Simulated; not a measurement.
# Ti2Ge2Ag2, PBE: a self-consistent calculation at fixed positions

Program: an electronic-structure code (development build), plane waves with its own PAW datasets. The cell is a known structure type with other elements put in, then strained and with its atoms displaced. It was generated, and needn't be a real material.

## Input

Lengths are in Å, energies in eV and positions fractional. Keys for the starting density, mixing and convergence are left out.

```yaml
crystal:
  lattice:
    - [3.487132, -0.014004, -0.023489]
    - [-0.014004, 3.419055, 0.012737]
    - [-0.052112, 0.028259, 7.741823]
  atoms:
    - { symbol: Ti, position: [0.257878, 0.268184, 0.248415] }
    - { symbol: Ti, position: [0.754341, 0.747046, 0.751617] }
    - { symbol: Ge, position: [0.755428, 0.25498, 0.998028] }
    - { symbol: Ge, position: [0.241976, 0.743782, 0.004485] }
    - { symbol: Ag, position: [0.256591, 0.255034, 0.611645] }
    - { symbol: Ag, position: [0.754189, 0.726133, 0.384837] }
kpoints:
  mp_grid: { grid: [5, 5, 3], shift: [0.5, 0.5, 0.5] }
magnetization:
  spin_polarized: false
scf:
  occupations: { method: fermi_dirac }
  lower_state_search: "off"
hamiltonian:
  pseudopotentials: { kind: paw }
  xc: pbe
basis:
  ecutwfc: 420
```

## Result

- Free energy: -28769.3338 eV per cell, -4794.8890 eV per atom (its zero depends on the PAW datasets)
- Energy extrapolated to zero smearing: -28769.2690 eV per cell
- Valence electrons: 90
- k-points at the start of the run: 38
- Spin: not polarised

Electrons near each atom are the smooth valence density's integral over a sphere (radii in Å: Ti 1.40, Ge 1.40, Ag 1.40). The spheres may overlap, only waves up to 11 Å⁻¹ are summed, and the values aren't ionic charges.

| Atom | Electrons |
|---|---|
| Ti 1 | 11.22 |
| Ti 2 | 11.17 |
| Ge 3 | 13.60 |
| Ge 4 | 13.61 |
| Ag 5 | 18.24 |
| Ag 6 | 18.25 |

Long-wave Fourier components of the smooth valence density, as its integral over the cell times exp(-iG·r), in electrons:

| h k l | d, Å | Re | Im |
|---|---|---|---|
| 0 0 1 | 7.741 | -0.43 | -0.50 |
| 0 0 2 | 3.871 | 8.78 | -0.25 |
| 1 0 0 | 3.487 | 0.50 | 0.01 |
| 0 1 0 | 3.419 | -4.32 | -0.11 |
| 1 0 -1 | 3.195 | -0.48 | 0.20 |
| 1 0 1 | 3.163 | 2.51 | 0.19 |
| 0 1 1 | 3.136 | 3.32 | 2.05 |
| 0 1 -1 | 3.119 | -1.21 | -1.47 |
| 1 0 -2 | 2.608 | 24.2 | -1.23 |
| 0 0 3 | 2.580 | 28.9 | -0.02 |
| 1 0 2 | 2.574 | -22.2 | 0.28 |
| 0 1 2 | 2.572 | -21.5 | -1.82 |
| 0 1 -2 | 2.553 | 21.3 | 0.71 |
| 1 -1 0 | 2.451 | 15.9 | -1.91 |

This state isn't known to be the ground state.
